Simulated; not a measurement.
# Cs2TiRhF6, r2SCAN: a self-consistent calculation at fixed positions

Program: an electronic-structure code (development build), plane waves with its own PAW datasets. The cell is a known structure type with other elements put in, at an estimated volume. It was generated, and needn't be a real material.

## Input

Lengths are in Å, energies in eV and positions fractional. Keys for the starting density, mixing and convergence are left out.

```yaml
crystal:
  lattice:
    - [0.0, 4.399585, 4.399585]
    - [4.399585, 0.0, 4.399585]
    - [4.399585, 4.399585, 0.0]
  atoms:
    - { symbol: Cs, position: [0.25, 0.25, 0.25] }
    - { symbol: Cs, position: [0.75, 0.75, 0.75] }
    - { symbol: Ti, position: [0.0, 0.0, 0.0] }
    - { symbol: Rh, position: [0.5, 0.5, 0.5] }
    - { symbol: F, position: [0.784, 0.216, 0.216] }
    - { symbol: F, position: [0.216, 0.784, 0.216] }
    - { symbol: F, position: [0.216, 0.784, 0.784] }
    - { symbol: F, position: [0.784, 0.216, 0.784] }
    - { symbol: F, position: [0.216, 0.216, 0.784] }
    - { symbol: F, position: [0.784, 0.784, 0.216] }
kpoints:
  mp_grid: { grid: [4, 4, 4], shift: [0.0, 0.0, 0.0] }
magnetization:
  spin_polarized: false
scf:
  occupations: { method: fermi_dirac }
  lower_state_search: "off"
hamiltonian:
  pseudopotentials: { kind: paw }
  xc: r2scan
basis:
  ecutwfc: 500
```

## Result

- Free energy: -25159.3910 eV per cell, -2515.9391 eV per atom (its zero depends on the PAW datasets)
- Energy extrapolated to zero smearing: -25159.2250 eV per cell
- Valence electrons: 89
- k-points at the start of the run: 8
- Spin: not polarised

Electrons near each atom are the smooth valence density's integral over a sphere (radii in Å: Cs 1.40, Ti 1.40, Rh 1.40, F 0.96). The spheres may overlap, only waves up to 11 Å⁻¹ are summed, and the values aren't ionic charges.

| Atom | Electrons |
|---|---|
| Cs 1 | 6.70 |
| Cs 2 | 6.70 |
| Ti 3 | 12.17 |
| Rh 4 | 15.83 |
| F 5 | 6.75 |
| F 6 | 6.75 |
| F 7 | 6.75 |
| F 8 | 6.75 |
| F 9 | 6.75 |
| F 10 | 6.75 |

Long-wave Fourier components of the smooth valence density, as its integral over the cell times exp(-iG·r), in electrons:

| h k l | d, Å | Re | Im |
|---|---|---|---|
| 0 0 1 | 5.080 | 3.45 | 0.00 |
| 0 1 0 | 5.080 | 3.45 | 0.00 |
| 1 0 0 | 5.080 | 3.45 | 0.00 |
| 1 1 1 | 5.080 | 3.45 | 0.00 |
| 0 1 1 | 4.400 | 25.9 | 0.00 |
| 1 0 1 | 4.400 | 25.9 | 0.00 |
| 1 1 0 | 4.400 | 25.9 | 0.00 |
| 1 2 1 | 3.111 | 15.7 | 0.00 |
| 2 1 1 | 3.111 | 15.7 | 0.00 |
| 0 1 -1 | 3.111 | 15.7 | 0.00 |
| 1 0 -1 | 3.111 | 15.7 | 0.00 |
| 1 1 2 | 3.111 | 15.7 | 0.00 |
| 1 -1 0 | 3.111 | 15.7 | 0.00 |
| 0 1 2 | 2.653 | -5.05 | 0.00 |

This state isn't known to be the ground state.
